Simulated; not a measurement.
# KHf3CuSi4, PBE +U: a self-consistent calculation at fixed positions

Program: an electronic-structure code (development build), plane waves with its own PAW datasets. The cell is a crystal's, with a point defect. It was generated, and needn't be a real material.

## Input

Lengths are in Å, energies in eV and positions fractional. Keys for the starting density, mixing and convergence are left out.

```yaml
crystal:
  lattice:
    - [-0.023459, 3.777371, 0.057205]
    - [4.887781, -1.91901, -0.165091]
    - [-1.694144, 1.776458, -8.278696]
  atoms:
    - { symbol: K, position: [0.083682, 0.83594, 0.632076] }
    - { symbol: Hf, position: [0.894192, 0.176629, 0.38309] }
    - { symbol: Hf, position: [0.740312, 0.349987, 0.842368] }
    - { symbol: Hf, position: [0.222795, 0.657262, 0.166133] }
    - { symbol: Cu, position: [0.981453, 0.009245, 0.006199] }
    - { symbol: Si, position: [0.361067, 0.359033, 0.621285] }
    - { symbol: Si, position: [0.646547, 0.655065, 0.39418] }
    - { symbol: Si, position: [0.457033, 0.781071, 0.867214] }
    - { symbol: Si, position: [0.542358, 0.211929, 0.151403] }
kpoints:
  mp_grid: { grid: [5, 4, 2], shift: [0.0, 0.5, 0.0] }
magnetization:
  spin_polarized: false
scf:
  occupations: { method: methfessel_paxton, width: 0.0284 }
  lower_state_search: "off"
hamiltonian:
  pseudopotentials: { kind: paw }
  xc: pbe
  hubbard:
    projectors: all-electron-ortho-atomic
    sites: [{ species: Cu, l: d, u: 5.11, j: 0.78 }]
basis:
  ecutwfc: 420
```

## Result

- Free energy: -57870.3190 eV per cell, -6430.0354 eV per atom (its zero depends on the PAW datasets)
- Energy extrapolated to zero smearing: -57870.3187 eV per cell
- Valence electrons: 122
- k-points at the start of the run: 20
- Spin: not polarised

Electrons near each atom are the smooth valence density's integral over a sphere (radii in Å: K 1.40, Hf 1.40, Cu 1.40, Si 1.40). The spheres may overlap, only waves up to 11 Å⁻¹ are summed, and the values aren't ionic charges.

| Atom | Electrons |
|---|---|
| K 1 | 8.30 |
| Hf 2 | 24.05 |
| Hf 3 | 24.00 |
| Hf 4 | 24.03 |
| Cu 5 | 18.96 |
| Si 6 | 3.60 |
| Si 7 | 3.58 |
| Si 8 | 3.63 |
| Si 9 | 3.68 |

Eigenvalues of the Hubbard occupation matrices (for one spin):

- Cu 5 3d: 0.96 0.97 0.97 0.98 0.98

Long-wave Fourier components of the smooth valence density, as its integral over the cell times exp(-iG·r), in electrons:

| h k l | d, Å | Re | Im |
|---|---|---|---|
| 0 0 1 | 8.348 | 19.4 | -11.7 |
| 0 1 0 | 4.806 | 3.57 | -13.8 |
| 0 1 -1 | 4.513 | -14.4 | 13.9 |
| 0 0 2 | 4.174 | -0.90 | 13.9 |
| 0 1 1 | 3.887 | 8.64 | 3.54 |
| 1 -1 1 | 3.484 | 29.4 | -4.81 |
| 1 0 0 | 3.482 | 32.4 | 10.9 |
| 0 1 -2 | 3.458 | -18.9 | -7.35 |
| 1 -1 0 | 3.434 | -18.7 | 11.2 |
| 1 0 1 | 3.360 | -17.8 | -14.6 |
| 1 0 -1 | 3.086 | 20.7 | 6.34 |
| 1 -1 2 | 3.034 | 20.2 | 2.79 |
| 1 -1 -1 | 2.938 | -29.2 | -13.5 |
| 0 1 2 | 2.914 | 63.9 | -0.90 |

This state isn't known to be the ground state.
